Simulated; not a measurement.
# Nb8O23CK8, r2SCAN: a self-consistent calculation at fixed positions

Program: an electronic-structure code (development build), plane waves with its own PAW datasets. The cell is a crystal's, with a point defect. It was generated, and needn't be a real material.

## Input

Lengths are in Å, energies in eV and positions fractional. Keys for the starting density, mixing and convergence are left out.

```yaml
crystal:
  lattice:
    - [7.96581724, 0.0, 0.0]
    - [0.0, 7.96581724, 0.0]
    - [0.0, 0.0, 7.96581724]
  atoms:
    - { symbol: Nb, position: [0.0, 0.0, 0.0] }
    - { symbol: Nb, position: [0.0, 0.0, 0.5] }
    - { symbol: Nb, position: [0.0, 0.5, 0.0] }
    - { symbol: Nb, position: [0.0, 0.5, 0.5] }
    - { symbol: Nb, position: [0.5, 0.0, 0.0] }
    - { symbol: Nb, position: [0.5, 0.0, 0.5] }
    - { symbol: Nb, position: [0.5, 0.5, 0.0] }
    - { symbol: Nb, position: [0.5, 0.5, 0.5] }
    - { symbol: O, position: [0.25, 0.0, 0.0] }
    - { symbol: O, position: [0.25, 0.0, 0.5] }
    - { symbol: O, position: [0.25, 0.5, 0.0] }
    - { symbol: O, position: [0.25, 0.5, 0.5] }
    - { symbol: O, position: [0.75, 0.0, 0.0] }
    - { symbol: O, position: [0.75, 0.0, 0.5] }
    - { symbol: O, position: [0.75, 0.5, 0.0] }
    - { symbol: O, position: [0.75, 0.5, 0.5] }
    - { symbol: O, position: [0.0, 0.25, 0.0] }
    - { symbol: O, position: [0.0, 0.25, 0.5] }
    - { symbol: O, position: [0.0, 0.75, 0.0] }
    - { symbol: O, position: [0.0, 0.75, 0.5] }
    - { symbol: O, position: [0.5, 0.25, 0.0] }
    - { symbol: O, position: [0.5, 0.25, 0.5] }
    - { symbol: O, position: [0.5, 0.75, 0.0] }
    - { symbol: O, position: [0.5, 0.75, 0.5] }
    - { symbol: O, position: [0.0, 0.0, 0.25] }
    - { symbol: O, position: [0.0, 0.0, 0.75] }
    - { symbol: O, position: [0.0, 0.5, 0.25] }
    - { symbol: O, position: [0.0, 0.5, 0.75] }
    - { symbol: O, position: [0.5, 0.0, 0.25] }
    - { symbol: O, position: [0.5, 0.0, 0.75] }
    - { symbol: O, position: [0.5, 0.5, 0.25] }
    - { symbol: C, position: [0.5, 0.5, 0.75], spin: 2.0 }
    - { symbol: K, position: [0.25, 0.25, 0.25] }
    - { symbol: K, position: [0.25, 0.25, 0.75] }
    - { symbol: K, position: [0.25, 0.75, 0.25] }
    - { symbol: K, position: [0.25, 0.75, 0.75] }
    - { symbol: K, position: [0.75, 0.25, 0.25] }
    - { symbol: K, position: [0.75, 0.25, 0.75] }
    - { symbol: K, position: [0.75, 0.75, 0.25] }
    - { symbol: K, position: [0.75, 0.75, 0.75] }
kpoints:
  mp_grid: { grid: [3, 3, 3], shift: [0.5, 0.5, 0.5] }
magnetization:
  spin_polarized: true
scf:
  occupations: { method: gaussian, width: 0.0257 }
hamiltonian:
  pseudopotentials: { kind: paw }
  xc: r2scan
basis:
  ecutwfc: 500
```

## Result

- Free energy: -62219.7458 eV per cell, -1555.4936 eV per atom (its zero depends on the PAW datasets)
- Energy extrapolated to zero smearing: -62219.7458 eV per cell
- Valence electrons: 318
- k-points at the start of the run: 6
- Spin: collinear

Electrons near each atom are the smooth valence density's integral over a sphere (radii in Å: Nb 1.40, O 0.95, C 1.06, K 1.40). The spheres may overlap, only waves up to 11 Å⁻¹ are summed, and the values aren't ionic charges. The spin moments are the program's own, from other spheres that don't overlap.

| Atom | Electrons | Spin moment, μB |
|---|---|---|
| Nb 1 | 11.92 | 0.00 |
| Nb 2 | 11.92 | 0.00 |
| Nb 3 | 11.92 | 0.00 |
| Nb 4 | 11.92 | 0.00 |
| Nb 5 | 11.92 | 0.00 |
| Nb 6 | 11.92 | 0.00 |
| Nb 7 | 12.06 | 0.01 |
| Nb 8 | 12.06 | 0.01 |
| O 9 | 5.80 | 0.00 |
| O 10 | 5.80 | 0.00 |
| O 11 | 5.79 | 0.06 |
| O 12 | 5.79 | 0.06 |
| O 13 | 5.80 | 0.00 |
| O 14 | 5.80 | 0.00 |
| O 15 | 5.79 | 0.06 |
| O 16 | 5.79 | 0.06 |
| O 17 | 5.80 | 0.00 |
| O 18 | 5.80 | 0.00 |
| O 19 | 5.80 | 0.00 |
| O 20 | 5.80 | 0.00 |
| O 21 | 5.79 | 0.06 |
| O 22 | 5.79 | 0.06 |
| O 23 | 5.79 | 0.06 |
| O 24 | 5.79 | 0.06 |
| O 25 | 5.80 | 0.00 |
| O 26 | 5.80 | 0.00 |
| O 27 | 5.79 | 0.01 |
| O 28 | 5.79 | 0.02 |
| O 29 | 5.79 | 0.01 |
| O 30 | 5.79 | 0.02 |
| O 31 | 5.81 | -0.01 |
| C 32 | 3.85 | 0.81 |
| K 33 | 7.93 | 0.00 |
| K 34 | 7.94 | 0.01 |
| K 35 | 7.93 | 0.00 |
| K 36 | 7.94 | 0.01 |
| K 37 | 7.93 | 0.00 |
| K 38 | 7.94 | 0.01 |
| K 39 | 7.93 | 0.00 |
| K 40 | 7.94 | 0.01 |

Long-wave Fourier components of the smooth valence density, as its integral over the cell times exp(-iG·r), in electrons:

| h k l | d, Å | Re | Im |
|---|---|---|---|
| 0 0 1 | 7.966 | 0.00 | -2.09 |
| 0 1 0 | 7.966 | 2.01 | 0.00 |
| 1 0 0 | 7.966 | 2.01 | 0.00 |
| 0 1 1 | 5.633 | 0.00 | 2.13 |
| 0 1 -1 | 5.633 | 0.00 | -2.13 |
| 1 0 1 | 5.633 | 0.00 | 2.13 |
| 1 0 -1 | 5.633 | 0.00 | -2.13 |
| 1 1 0 | 5.633 | -1.99 | 0.00 |
| 1 -1 0 | 5.633 | -1.99 | 0.00 |
| 1 1 1 | 4.599 | 0.00 | -2.14 |
| 1 1 -1 | 4.599 | 0.00 | 2.14 |
| 1 -1 1 | 4.599 | 0.00 | -2.14 |
| 1 -1 -1 | 4.599 | 0.00 | 2.14 |
| 0 0 2 | 3.983 | 60.9 | 0.00 |

This state isn't known to be the ground state.
